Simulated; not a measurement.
# Se4Sn2Tl2, a composed functional: a self-consistent calculation at fixed positions

Program: an electronic-structure code (development build), plane waves with its own PAW datasets. The cell is a known structure type with other elements put in, then strained and with its atoms displaced. It was generated, and needn't be a real material.

## Input

Lengths are in Å, energies in eV and positions fractional. Keys for the starting density, mixing and convergence are left out.

```yaml
crystal:
  lattice:
    - [-3.948609, 4.106145, 3.500885]
    - [4.020699, -3.993992, 3.453814]
    - [3.881194, 3.926577, -3.369115]
  atoms:
    - { symbol: Se, position: [0.650047, 0.168398, 0.835003] }
    - { symbol: Se, position: [0.174051, 0.333079, 0.497067] }
    - { symbol: Se, position: [0.340342, 0.850577, 0.170131] }
    - { symbol: Se, position: [0.828061, 0.663989, 0.498965] }
    - { symbol: Sn, position: [0.246325, 0.239911, 0.988924] }
    - { symbol: Sn, position: [0.768601, 0.774053, 0.012515] }
    - { symbol: Tl, position: [0.764851, 0.264311, 0.504997] }
    - { symbol: Tl, position: [0.250805, 0.74062, 0.505649] }
kpoints:
  mp_grid: { grid: [2, 2, 2], shift: [0, 0, 0] }
magnetization:
  spin_polarized: false
scf:
  occupations: { method: fermi_dirac }
hamiltonian:
  pseudopotentials: { kind: paw }
  xc:
    exchange: pbe
    correlation: pbe
    exx: [{ coeff: 0.278, omega: 0.467 }, { coeff: 0.083 }]
basis:
  ecutwfc: 420
```

## Result

The hybrid ran on the mesh above. Its free energy and density were then corrected to a 4×4×3 mesh, by adding the change that a PBE run showed between the two meshes.

- Free energy: -56832.8340 eV per cell, -7104.1043 eV per atom (its zero depends on the PAW datasets)
- Valence electrons: 118
- k-points at the start of the run: 8
- Spin: not polarised

Electrons near each atom are the smooth valence density's integral over a sphere (radii in Å: Se 1.40, Sn 1.40, Tl 1.40). The spheres may overlap, only waves up to 11 Å⁻¹ are summed, and the values aren't ionic charges.

| Atom | Electrons |
|---|---|
| Se 1 | 15.02 |
| Se 2 | 15.06 |
| Se 3 | 15.01 |
| Se 4 | 15.04 |
| Sn 5 | 11.88 |
| Sn 6 | 11.87 |
| Tl 7 | 11.50 |
| Tl 8 | 11.49 |

Long-wave Fourier components of the smooth valence density, as its integral over the cell times exp(-iG·r), in electrons:

| h k l | d, Å | Re | Im |
|---|---|---|---|
| 1 -1 0 | 5.681 | -11.2 | -2.15 |
| 0 0 1 | 5.582 | -12.2 | 0.01 |
| 1 0 0 | 5.342 | -0.26 | -0.68 |
| 0 1 0 | 5.275 | 1.85 | -1.11 |
| 0 1 -1 | 5.172 | 3.68 | 0.51 |
| 1 0 -1 | 5.164 | -1.59 | 0.81 |
| 1 -1 1 | 4.014 | 12.2 | -2.14 |
| 1 -1 -1 | 3.950 | 10.6 | -0.96 |
| 1 1 -1 | 3.475 | 14.1 | 1.47 |
| 2 -1 0 | 3.226 | 36.2 | 1.09 |
| 1 0 1 | 3.215 | -31.5 | -0.46 |
| 0 1 1 | 3.184 | 37.9 | -1.65 |
| 1 -2 0 | 3.181 | -30.2 | -1.11 |
| 1 -2 1 | 3.174 | 33.0 | 1.31 |

This state isn't known to be the ground state.
